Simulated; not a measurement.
# C4La2B4, a composed functional: a self-consistent calculation at fixed positions

Program: an electronic-structure code (development build), plane waves with its own PAW datasets. The cell is a slab in vacuum. It was generated, and needn't be a real material.

## Input

Lengths are in Å, energies in eV and positions fractional. Keys for the starting density, mixing and convergence are left out.

```yaml
crystal:
  lattice:
    - [3.787257, 0.0, 0.0]
    - [0.001095, -3.786111, 0.0]
    - [0.0, 0.0, 16.547157]
  atoms:
    - { symbol: C, position: [0.490134, 0.178091, 0.433966] }
    - { symbol: C, position: [0.818739, 0.4661, 0.172511] }
    - { symbol: C, position: [0.528794, 0.829494, 0.41117] }
    - { symbol: C, position: [0.197295, 0.471445, 0.171134] }
    - { symbol: La, position: [0.03037, 0.944963, 0.30505] }
    - { symbol: La, position: [0.023452, 0.035236, 0.060578] }
    - { symbol: B, position: [0.202367, 0.518872, 0.41814] }
    - { symbol: B, position: [0.516432, 0.204929, 0.18158] }
    - { symbol: B, position: [0.765093, 0.493836, 0.413612] }
    - { symbol: B, position: [0.507655, 0.805179, 0.167265] }
kpoints:
  mp_grid: { grid: [5, 5, 1], shift: [0.5, 0.5, 0.0] }
magnetization:
  spin_polarized: false
scf:
  occupations: { method: cold, width: 0.0379 }
  lower_state_search: "off"
hamiltonian:
  pseudopotentials: { kind: paw }
  xc: { exchange: r2scan, correlation: pbe }
basis:
  ecutwfc: 500
```

## Result

- Free energy: -14160.7730 eV per cell, -1416.0773 eV per atom (its zero depends on the PAW datasets)
- Energy extrapolated to zero smearing: -14160.7731 eV per cell
- Valence electrons: 50
- k-points at the start of the run: 13
- Spin: not polarised

Electrons near each atom are the smooth valence density's integral over a sphere (radii in Å: C 1.06, La 1.40, B 1.15). The spheres may overlap, only waves up to 11 Å⁻¹ are summed, and the values aren't ionic charges.

| Atom | Electrons |
|---|---|
| C 1 | 4.29 |
| C 2 | 4.41 |
| C 3 | 4.49 |
| C 4 | 4.38 |
| La 5 | 8.31 |
| La 6 | 8.27 |
| B 7 | 3.27 |
| B 8 | 3.96 |
| B 9 | 3.60 |
| B 10 | 3.45 |

Long-wave Fourier components of the smooth valence density, as its integral over the cell times exp(-iG·r), in electrons:

| h k l | d, Å | Re | Im |
|---|---|---|---|
| 0 0 1 | 16.547 | 0.54 | -32.6 |
| 0 0 2 | 8.274 | -0.93 | -0.36 |
| 0 0 3 | 5.516 | -2.36 | -13.3 |
| 0 0 4 | 4.137 | -6.62 | 5.85 |
| 1 0 0 | 3.787 | 4.22 | -1.21 |
| 0 1 0 | 3.786 | 5.09 | -0.35 |
| 1 0 1 | 3.692 | 5.61 | -3.99 |
| 1 0 -1 | 3.692 | 7.22 | 2.71 |
| 0 1 1 | 3.691 | 2.35 | -4.34 |
| 0 1 -1 | 3.691 | 1.24 | 0.36 |
| 1 0 2 | 3.444 | -2.32 | -2.63 |
| 1 0 -2 | 3.444 | -1.84 | 2.98 |
| 0 1 2 | 3.443 | -1.27 | 0.44 |
| 0 1 -2 | 3.443 | 4.88 | -3.80 |

This state isn't known to be the ground state.
